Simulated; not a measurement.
# CeAu2In, PBE: a self-consistent calculation at fixed positions

Program: an electronic-structure code (development build), plane waves with its own PAW datasets. The cell matches entry 1510379 of the Crystallography Open Database, at 0.974 times its volume per atom.

## Input

Lengths are in Å, energies in eV and positions fractional. Keys for the starting density, mixing and convergence are left out.

```yaml
crystal:
  lattice:
    - [0.0, 3.514203, 3.514203]
    - [3.514203, 0.0, 3.514203]
    - [3.514203, 3.514203, 0.0]
  atoms:
    - { symbol: Ce, position: [0.0, 0.0, 0.0] }
    - { symbol: Au, position: [0.25, 0.25, 0.25] }
    - { symbol: Au, position: [0.75, 0.75, 0.75] }
    - { symbol: In, position: [0.5, 0.5, 0.5] }
kpoints:
  mp_grid: { grid: [5, 5, 5], shift: [0.0, 0.0, 0.0] }
magnetization:
  spin_polarized: false
scf:
  occupations: { method: fermi_dirac }
  lower_state_search: "off"
hamiltonian:
  pseudopotentials: { kind: paw }
  xc: pbe
basis:
  ecutwfc: 420
```

## Result

- Free energy: -38474.7026 eV per cell, -9618.6757 eV per atom (its zero depends on the PAW datasets)
- Energy extrapolated to zero smearing: -38474.6036 eV per cell
- Valence electrons: 63
- k-points at the start of the run: 10
- Spin: not polarised

Electrons near each atom are the smooth valence density's integral over a sphere (radii in Å: Ce 1.40, Au 1.40, In 1.40). The spheres may overlap, only waves up to 11 Å⁻¹ are summed, and the values aren't ionic charges.

| Atom | Electrons |
|---|---|
| Ce 1 | 9.37 |
| Au 2 | 17.90 |
| Au 3 | 17.90 |
| In 4 | 11.46 |

Long-wave Fourier components of the smooth valence density, as its integral over the cell times exp(-iG·r), in electrons:

| h k l | d, Å | Re | Im |
|---|---|---|---|
| 0 0 1 | 4.058 | -2.55 | 0.00 |
| 0 1 0 | 4.058 | -2.55 | 0.00 |
| 1 0 0 | 4.058 | -2.55 | 0.00 |
| 1 1 1 | 4.058 | -2.55 | 0.00 |
| 0 1 1 | 3.514 | -12.2 | 0.00 |
| 1 0 1 | 3.514 | -12.2 | 0.00 |
| 1 1 0 | 3.514 | -12.2 | 0.00 |
| 0 1 -1 | 2.485 | 28.5 | 0.00 |
| 1 0 -1 | 2.485 | 28.5 | 0.00 |
| 1 1 2 | 2.485 | 28.5 | 0.00 |
| 1 2 1 | 2.485 | 28.5 | 0.00 |
| 1 -1 0 | 2.485 | 28.5 | 0.00 |
| 2 1 1 | 2.485 | 28.5 | 0.00 |
| 0 1 2 | 2.119 | -3.23 | 0.00 |

This state isn't known to be the ground state.
